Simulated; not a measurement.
# ZrInAu2, PBE: a self-consistent calculation at fixed positions

Program: an electronic-structure code (development build), plane waves with its own PAW datasets. The cell is strained, with displaced atoms. It was generated, and needn't be a real material.

## Input

Lengths are in Å, energies in eV and positions fractional. Keys for the starting density, mixing and convergence are left out.

```yaml
crystal:
  lattice:
    - [-0.025724, 3.284336, 3.402056]
    - [3.279673, 0.041831, 3.334501]
    - [3.354515, 3.291623, -0.033011]
  atoms:
    - { symbol: Zr, position: [0.498384, 0.500002, 0.50247] }
    - { symbol: In, position: [0.997275, 0.988627, 0.002126] }
    - { symbol: Au, position: [0.249082, 0.242318, 0.247586] }
    - { symbol: Au, position: [0.755008, 0.73352, 0.756104] }
kpoints:
  mp_grid: { grid: [5, 5, 5], shift: [0.0, 0.5, 0.0] }
magnetization:
  spin_polarized: false
scf:
  occupations: { method: fermi_dirac }
  lower_state_search: "off"
hamiltonian:
  pseudopotentials: { kind: paw }
  xc: pbe
basis:
  ecutwfc: 420
```

## Result

- Free energy: -36082.0181 eV per cell, -9020.5045 eV per atom (its zero depends on the PAW datasets)
- Energy extrapolated to zero smearing: -36081.9999 eV per cell
- Valence electrons: 63
- k-points at the start of the run: 63
- Spin: not polarised

Electrons near each atom are the smooth valence density's integral over a sphere (radii in Å: Zr 1.40, In 1.40, Au 1.40). The spheres may overlap, only waves up to 11 Å⁻¹ are summed, and the values aren't ionic charges.

| Atom | Electrons |
|---|---|
| Zr 1 | 10.04 |
| In 2 | 11.61 |
| Au 3 | 18.03 |
| Au 4 | 18.03 |

Long-wave Fourier components of the smooth valence density, as its integral over the cell times exp(-iG·r), in electrons:

| h k l | d, Å | Re | Im |
|---|---|---|---|
| 0 0 1 | 3.884 | 2.31 | -0.01 |
| 1 0 0 | 3.872 | 2.08 | 0.07 |
| 1 1 1 | 3.835 | 1.05 | 0.70 |
| 0 1 0 | 3.770 | 0.81 | 0.59 |
| 1 1 0 | 3.384 | -10.8 | -0.83 |
| 0 1 1 | 3.329 | -10.7 | -1.28 |
| 1 0 1 | 3.267 | -10.6 | 0.61 |
| 1 0 -1 | 2.409 | 28.9 | 0.27 |
| 2 1 1 | 2.363 | 28.1 | 1.26 |
| 1 1 2 | 2.349 | 27.9 | 0.99 |
| 1 2 1 | 2.338 | 27.5 | 3.09 |
| 0 1 -1 | 2.338 | 27.6 | 2.11 |
| 1 -1 0 | 2.314 | 27.2 | -1.83 |
| 2 1 0 | 2.051 | 1.43 | 0.45 |

This state isn't known to be the ground state.
